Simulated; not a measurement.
# Ba2Ir4S4, PBE with spin-orbit coupling: a self-consistent calculation at fixed positions

Program: an electronic-structure code (development build), plane waves with its own PAW datasets. The cell is a known structure type with other elements put in, at an estimated volume. It was generated, and needn't be a real material.

## Input

Lengths are in Å, energies in eV and positions fractional. Keys for the starting density, mixing and convergence are left out.

```yaml
crystal:
  lattice:
    - [0.0, 6.225596, 0.0]
    - [6.225596, 0.0, 0.0]
    - [3.112798, 3.112798, -6.229376]
  atoms:
    - { symbol: Ba, position: [0.375, 0.625, 0.75] }
    - { symbol: Ba, position: [0.625, 0.375, 0.25] }
    - { symbol: Ir, position: [0.0, 0.5, 0.5] }
    - { symbol: Ir, position: [0.5, 0.0, 0.0] }
    - { symbol: Ir, position: [0.0, 0.0, 0.5] }
    - { symbol: Ir, position: [0.0, 0.0, 0.0] }
    - { symbol: S, position: [0.1303, 0.3803, 0.2394] }
    - { symbol: S, position: [0.3803, 0.1303, 0.7394] }
    - { symbol: S, position: [0.8697, 0.6197, 0.7606] }
    - { symbol: S, position: [0.6197, 0.8697, 0.2606] }
kpoints:
  mp_grid: { grid: [3, 3, 3], shift: [0.0, 0.0, 0.0] }
magnetization:
  noncollinear: true
  spin_orbit: true
scf:
  occupations: { method: gaussian, width: 0.0539 }
hamiltonian:
  pseudopotentials: { kind: paw_fr }
  xc: pbe
basis:
  ecutwfc: 420
```

## Result

- Free energy: -63386.7007 eV per cell, -6338.6701 eV per atom (its zero depends on the PAW datasets)
- Energy extrapolated to zero smearing: -63386.6949 eV per cell
- Valence electrons: 112
- k-points at the start of the run: 6
- Spin: spinor wavefunctions, with every site's spin moment under 0.01 μB

Electrons near each atom are the smooth valence density's integral over a sphere (radii in Å: Ba 1.40, Ir 1.40, S 1.32). The spheres may overlap, only waves up to 11 Å⁻¹ are summed, and the values aren't ionic charges.

| Atom | Electrons |
|---|---|
| Ba 1 | 7.39 |
| Ba 2 | 7.39 |
| Ir 3 | 15.84 |
| Ir 4 | 15.84 |
| Ir 5 | 15.84 |
| Ir 6 | 15.84 |
| S 7 | 5.65 |
| S 8 | 5.65 |
| S 9 | 5.65 |
| S 10 | 5.65 |

Long-wave Fourier components of the smooth valence density, as its integral over the cell times exp(-iG·r), in electrons:

| h k l | d, Å | Re | Im |
|---|---|---|---|
| 0 1 0 | 5.569 | 18.5 | 0.00 |
| 0 1 1 | 5.569 | 18.5 | 0.00 |
| 1 0 0 | 5.569 | 18.5 | 0.00 |
| 1 0 1 | 5.569 | -18.5 | 0.00 |
| 1 1 0 | 3.595 | -4.29 | 0.00 |
| 1 -1 1 | 3.595 | 4.29 | 0.00 |
| 1 -1 -1 | 3.595 | -4.29 | 0.00 |
| 1 1 2 | 3.595 | 4.29 | 0.00 |
| 0 1 -1 | 3.455 | 27.5 | 0.00 |
| 1 0 -1 | 3.455 | -27.5 | 0.00 |
| 0 1 2 | 3.455 | 27.5 | 0.00 |
| 1 0 2 | 3.455 | 27.5 | 0.00 |
| 0 0 2 | 3.115 | 22.7 | 0.00 |
| 0 2 1 | 3.113 | 18.1 | 0.00 |

This state isn't known to be the ground state.
